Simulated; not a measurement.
# B3LiCa4N6, r2SCAN: a self-consistent calculation at fixed positions

Program: an electronic-structure code (development build), plane waves with its own PAW datasets. The cell is strained, with displaced atoms. It was generated, and needn't be a real material.

## Input

Lengths are in Å, energies in eV and positions fractional. Keys for the starting density, mixing and convergence are left out.

```yaml
crystal:
  lattice:
    - [-3.410337, 3.470851, 3.516995]
    - [3.433347, -3.408876, 3.478031]
    - [3.580529, 3.579068, -3.45502]
  atoms:
    - { symbol: B, position: [9.3e-05, 0.495636, 0.50747] }
    - { symbol: B, position: [0.486284, 0.99831, 0.505933] }
    - { symbol: B, position: [0.504343, 0.508222, 0.003699] }
    - { symbol: Li, position: [0.003231, 0.995122, 0.996036] }
    - { symbol: Ca, position: [0.513436, 0.501447, 0.503015] }
    - { symbol: Ca, position: [0.493676, 0.99497, 0.993692] }
    - { symbol: Ca, position: [0.987404, 0.001903, 0.500502] }
    - { symbol: Ca, position: [0.996392, 0.519644, 0.002721] }
    - { symbol: "N", position: [0.016763, 0.322151, 0.328784] }
    - { symbol: "N", position: [0.323183, 0.005705, 0.304187] }
    - { symbol: "N", position: [0.996395, 0.681028, 0.681519] }
    - { symbol: "N", position: [0.688309, 0.997826, 0.692473] }
    - { symbol: "N", position: [0.321459, 0.306638, 0.995422] }
    - { symbol: "N", position: [0.693158, 0.691192, 0.994474] }
kpoints:
  mp_grid: { grid: [4, 4, 4], shift: [0.5, 0.5, 0.0] }
magnetization:
  spin_polarized: false
scf:
  occupations: { method: fermi_dirac, width: 0.0262 }
  lower_state_search: "off"
hamiltonian:
  pseudopotentials: { kind: paw }
  xc: r2scan
basis:
  ecutwfc: 500
```

## Result

- Free energy: -10288.5523 eV per cell, -734.8966 eV per atom (its zero depends on the PAW datasets)
- Energy extrapolated to zero smearing: -10288.5523 eV per cell
- Valence electrons: 82
- k-points at the start of the run: 32
- Spin: not polarised

Electrons near each atom are the smooth valence density's integral over a sphere (radii in Å: B 1.15, Li 1.40, Ca 1.40, N 1.02). The spheres may overlap, only waves up to 11 Å⁻¹ are summed, and the values aren't ionic charges.

| Atom | Electrons |
|---|---|
| B 1 | 4.90 |
| B 2 | 4.39 |
| B 3 | 4.57 |
| Li 4 | 3.26 |
| Ca 5 | 8.55 |
| Ca 6 | 8.58 |
| Ca 7 | 8.53 |
| Ca 8 | 8.56 |
| N 9 | 5.19 |
| N 10 | 5.17 |
| N 11 | 5.27 |
| N 12 | 5.11 |
| N 13 | 5.16 |
| N 14 | 5.18 |

Long-wave Fourier components of the smooth valence density, as the integral over the cell of the density times exp(-iG·r), in electrons:

| h k l | d, Å | Re | Im |
|---|---|---|---|
| 0 0 1 | 5.092 | 2.25 | 0.93 |
| 1 0 0 | 5.006 | 2.14 | 0.88 |
| 0 1 0 | 4.965 | 2.34 | 1.21 |
| 1 0 -1 | 4.936 | 2.31 | -0.86 |
| 0 1 -1 | 4.920 | 3.42 | 1.38 |
| 1 -1 0 | 4.852 | 2.54 | -1.48 |
| 1 -1 1 | 3.522 | -8.46 | -1.80 |
| 1 -1 -1 | 3.504 | -7.99 | -1.93 |
| 1 1 -1 | 3.497 | -8.46 | 0.38 |
| 1 0 1 | 2.938 | -10.8 | -0.77 |
| 0 1 1 | 2.924 | -8.77 | 1.36 |
| 1 1 0 | 2.906 | -10.9 | 0.34 |
| 0 1 -2 | 2.897 | -10.5 | 0.06 |
| 1 0 -2 | 2.895 | -8.53 | 1.38 |

This state isn't known to be the ground state.
